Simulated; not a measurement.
# La2B4Ge4, a composed functional: a self-consistent calculation at fixed positions

Program: an electronic-structure code (development build), plane waves with its own PAW datasets. The cell is a known structure type with other elements put in, then strained and with its atoms displaced. It was generated, and needn't be a real material.

## Input

Lengths are in Å, energies in eV and positions fractional. Keys for the starting density, mixing and convergence are left out.

```yaml
crystal:
  lattice:
    - [5.883484, -0.018207, -0.009086]
    - [-0.018207, 6.039082, -0.024245]
    - [-0.006658, -0.017767, 4.380159]
  atoms:
    - { symbol: La, position: [0.015516, 0.982214, 0.007254] }
    - { symbol: La, position: [0.513958, 0.512949, 0.904781] }
    - { symbol: B, position: [0.364279, 0.86925, 0.473941] }
    - { symbol: B, position: [0.107716, 0.389168, 0.455479] }
    - { symbol: B, position: [0.641062, 0.148397, 0.518368] }
    - { symbol: B, position: [0.837667, 0.642754, 0.495268] }
    - { symbol: Ge, position: [0.171925, 0.672231, 0.480444] }
    - { symbol: Ge, position: [0.340234, 0.171824, 0.51572] }
    - { symbol: Ge, position: [0.845879, 0.326412, 0.484822] }
    - { symbol: Ge, position: [0.660981, 0.853912, 0.502253] }
kpoints:
  mp_grid: { grid: [2, 2, 3], shift: [0, 0, 0] }
magnetization:
  spin_polarized: false
scf:
  occupations: { method: gaussian, width: 0.1194 }
hamiltonian:
  pseudopotentials: { kind: paw }
  xc:
    exchange: hjs_pbesol
    correlation: pbesol
    exx: { coeff: 0.328, omega: 0.172 }
basis:
  ecutwfc: 420
```

## Result

The hybrid ran on the mesh above. Its free energy and density were then corrected to a 3×3×4 mesh, by adding the change that a PBEsol run showed between the two meshes.

- Free energy: -30081.1242 eV per cell, -3008.1124 eV per atom (its zero depends on the PAW datasets)
- Valence electrons: 90
- k-points at the start of the run: 8
- Spin: not polarised

Electrons near each atom are the smooth valence density's integral over a sphere (radii in Å: La 1.40, B 1.15, Ge 1.40). The spheres may overlap, only waves up to 11 Å⁻¹ are summed, and the values aren't ionic charges.

| Atom | Electrons |
|---|---|
| La 1 | 8.22 |
| La 2 | 8.24 |
| B 3 | 4.05 |
| B 4 | 4.01 |
| B 5 | 4.14 |
| B 6 | 3.66 |
| Ge 7 | 14.48 |
| Ge 8 | 14.21 |
| Ge 9 | 14.77 |
| Ge 10 | 14.66 |

Long-wave Fourier components of the smooth valence density, as its integral over the cell times exp(-iG·r), in electrons:

| h k l | d, Å | Re | Im |
|---|---|---|---|
| 0 1 0 | 6.039 | 1.56 | 0.60 |
| 1 0 0 | 5.883 | -0.38 | -0.14 |
| 0 0 1 | 4.380 | -42.7 | 1.47 |
| 1 -1 0 | 4.227 | -4.74 | 0.67 |
| 1 1 0 | 4.201 | -2.17 | 0.00 |
| 0 1 -1 | 3.559 | -1.53 | 2.88 |
| 0 1 1 | 3.532 | 0.38 | 0.52 |
| 1 0 -1 | 3.519 | 1.81 | 5.16 |
| 1 0 1 | 3.508 | 0.78 | -5.49 |
| 1 -1 1 | 3.047 | 22.6 | 2.30 |
| 1 1 -1 | 3.044 | 19.1 | -1.69 |
| 1 -1 -1 | 3.036 | 20.1 | -7.51 |
| 1 1 1 | 3.020 | 19.0 | -1.01 |
| 0 2 0 | 3.019 | -12.1 | 1.57 |

This state isn't known to be the ground state.
